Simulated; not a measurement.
# Ag3Bi3S6, LDA: a self-consistent calculation at fixed positions

Program: an electronic-structure code (development build), plane waves with its own PAW datasets. The cell is a slab in vacuum. It was generated, and needn't be a real material.

## Input

Lengths are in Å, energies in eV and positions fractional. Keys for the starting density, mixing and convergence are left out.

```yaml
crystal:
  lattice:
    - [4.203471, 0.0, 0.0]
    - [2.104358, -3.616531, 0.0]
    - [0.0, 0.0, 33.6667406]
  atoms:
    - { symbol: Ag, position: [0.02089, 0.007312, 0.53049083] }
    - { symbol: Ag, position: [0.356247, 0.269556, 0.33382155] }
    - { symbol: Ag, position: [0.72828, 0.637155, 0.72305531] }
    - { symbol: Bi, position: [0.994275, 0.957254, 0.23601281] }
    - { symbol: Bi, position: [0.307706, 0.329851, 0.63167276] }
    - { symbol: Bi, position: [0.689321, 0.655948, 0.43623604] }
    - { symbol: S, position: [0.082918, 0.907456, 0.68315802] }
    - { symbol: S, position: [0.017118, 0.981772, 0.38230976] }
    - { symbol: S, position: [0.333499, 0.351581, 0.4897397] }
    - { symbol: S, position: [0.654611, 0.642767, 0.57004899] }
    - { symbol: S, position: [0.385757, 0.27944, 0.76398719] }
    - { symbol: S, position: [0.667123, 0.693078, 0.29351628] }
kpoints:
  mp_grid: { grid: [5, 5, 1], shift: [0.5, 0.0, 0.0] }
magnetization:
  spin_polarized: false
scf:
  occupations: { method: fermi_dirac }
hamiltonian:
  pseudopotentials: { kind: paw }
  xc: lda
basis:
  ecutwfc: 420
```

## Result

- Free energy: -63846.3769 eV per cell, -5320.5314 eV per atom (its zero depends on the PAW datasets)
- Energy extrapolated to zero smearing: -63846.2403 eV per cell
- Valence electrons: 138
- k-points at the start of the run: 13
- Spin: not polarised

Electrons near each atom are the smooth valence density's integral over a sphere (radii in Å: Ag 1.40, Bi 1.40, S 1.32). The spheres may overlap, only waves up to 11 Å⁻¹ are summed, and the values aren't ionic charges.

| Atom | Electrons |
|---|---|
| Ag 1 | 17.91 |
| Ag 2 | 17.89 |
| Ag 3 | 17.87 |
| Bi 4 | 12.58 |
| Bi 5 | 12.56 |
| Bi 6 | 12.54 |
| S 7 | 5.12 |
| S 8 | 5.07 |
| S 9 | 5.10 |
| S 10 | 5.06 |
| S 11 | 4.89 |
| S 12 | 5.07 |

Long-wave Fourier components of the smooth valence density, as its integral over the cell times exp(-iG·r), in electrons:

| h k l | d, Å | Re | Im |
|---|---|---|---|
| 0 0 1 | 33.667 | -73.1 | 0.02 |
| 0 0 2 | 16.833 | -19.6 | -1.70 |
| 0 0 3 | 11.222 | 18.7 | -0.51 |
| 0 0 4 | 8.417 | 22.5 | -0.55 |
| 0 0 5 | 6.733 | -18.3 | 13.0 |
| 0 0 6 | 5.611 | -2.63 | -16.8 |
| 0 0 7 | 4.809 | -1.94 | -2.31 |
| 0 0 8 | 4.208 | 4.29 | 11.1 |
| 0 0 9 | 3.741 | 12.3 | 17.3 |
| 1 1 0 | 3.635 | -7.21 | -0.40 |
| 1 0 0 | 3.633 | 4.35 | -0.18 |
| 0 1 0 | 3.616 | 2.77 | 0.04 |
| 1 1 1 | 3.615 | 11.6 | -5.98 |
| 1 1 -1 | 3.615 | -8.90 | 10.7 |

This state isn't known to be the ground state.
